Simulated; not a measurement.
# SbICa2, PBE: a self-consistent calculation at fixed positions

Program: an electronic-structure code (development build), plane waves with its own PAW datasets. The cell is disordered. It was generated, and needn't be a real material.

## Input

Lengths are in Å, energies in eV and positions fractional. Keys for the starting density, mixing and convergence are left out.

```yaml
crystal:
  lattice:
    - [5.013827, 0.19544, -0.402251]
    - [0.311211, 5.419775, -0.795243]
    - [-0.302352, -0.853958, 5.38752]
  atoms:
    - { symbol: Sb, position: [0.487166, 0.666586, 0.265442] }
    - { symbol: I, position: [0.509779, 0.146418, 0.733126] }
    - { symbol: Ca, position: [0.081432, 0.222665, 0.237424] }
    - { symbol: Ca, position: [0.897266, 0.624534, 0.830115] }
kpoints:
  mp_grid: { grid: [4, 4, 4], shift: [0.5, 0.0, 0.0] }
magnetization:
  spin_polarized: false
scf:
  occupations: { method: fermi_dirac }
  lower_state_search: "off"
hamiltonian:
  pseudopotentials: { kind: paw }
  xc: pbe
basis:
  ecutwfc: 420
```

## Result

- Free energy: -17632.9761 eV per cell, -4408.2440 eV per atom (its zero depends on the PAW datasets)
- Energy extrapolated to zero smearing: -17632.9188 eV per cell
- Valence electrons: 52
- k-points at the start of the run: 32
- Spin: not polarised

Electrons near each atom are the smooth valence density's integral over a sphere (radii in Å: Sb 1.40, I 1.40, Ca 1.40). The spheres may overlap, only waves up to 11 Å⁻¹ are summed, and the values aren't ionic charges.

| Atom | Electrons |
|---|---|
| Sb 1 | 13.08 |
| I 2 | 15.08 |
| Ca 3 | 8.36 |
| Ca 4 | 8.38 |

Long-wave Fourier components of the smooth valence density, as its integral over the cell times exp(-iG·r), in electrons:

| h k l | d, Å | Re | Im |
|---|---|---|---|
| 0 1 0 | 5.221 | -1.97 | -2.54 |
| 0 0 1 | 5.177 | 1.70 | 0.59 |
| 1 0 0 | 4.973 | -13.1 | 0.72 |
| 0 1 -1 | 4.363 | -11.4 | -5.86 |
| 1 0 -1 | 3.809 | 13.6 | 4.23 |
| 1 1 0 | 3.730 | -9.30 | -3.96 |
| 1 1 -1 | 3.561 | 21.3 | 15.1 |
| 1 -1 0 | 3.484 | -0.07 | -0.98 |
| 1 0 1 | 3.398 | -2.85 | -0.89 |
| 0 1 1 | 3.236 | 5.25 | 8.33 |
| 1 -1 1 | 3.056 | 25.2 | -17.0 |
| 1 -1 -1 | 2.749 | -22.7 | 11.4 |
| 1 1 1 | 2.677 | -21.9 | -12.5 |
| 0 2 -1 | 2.662 | -4.32 | -7.25 |

This state isn't known to be the ground state.
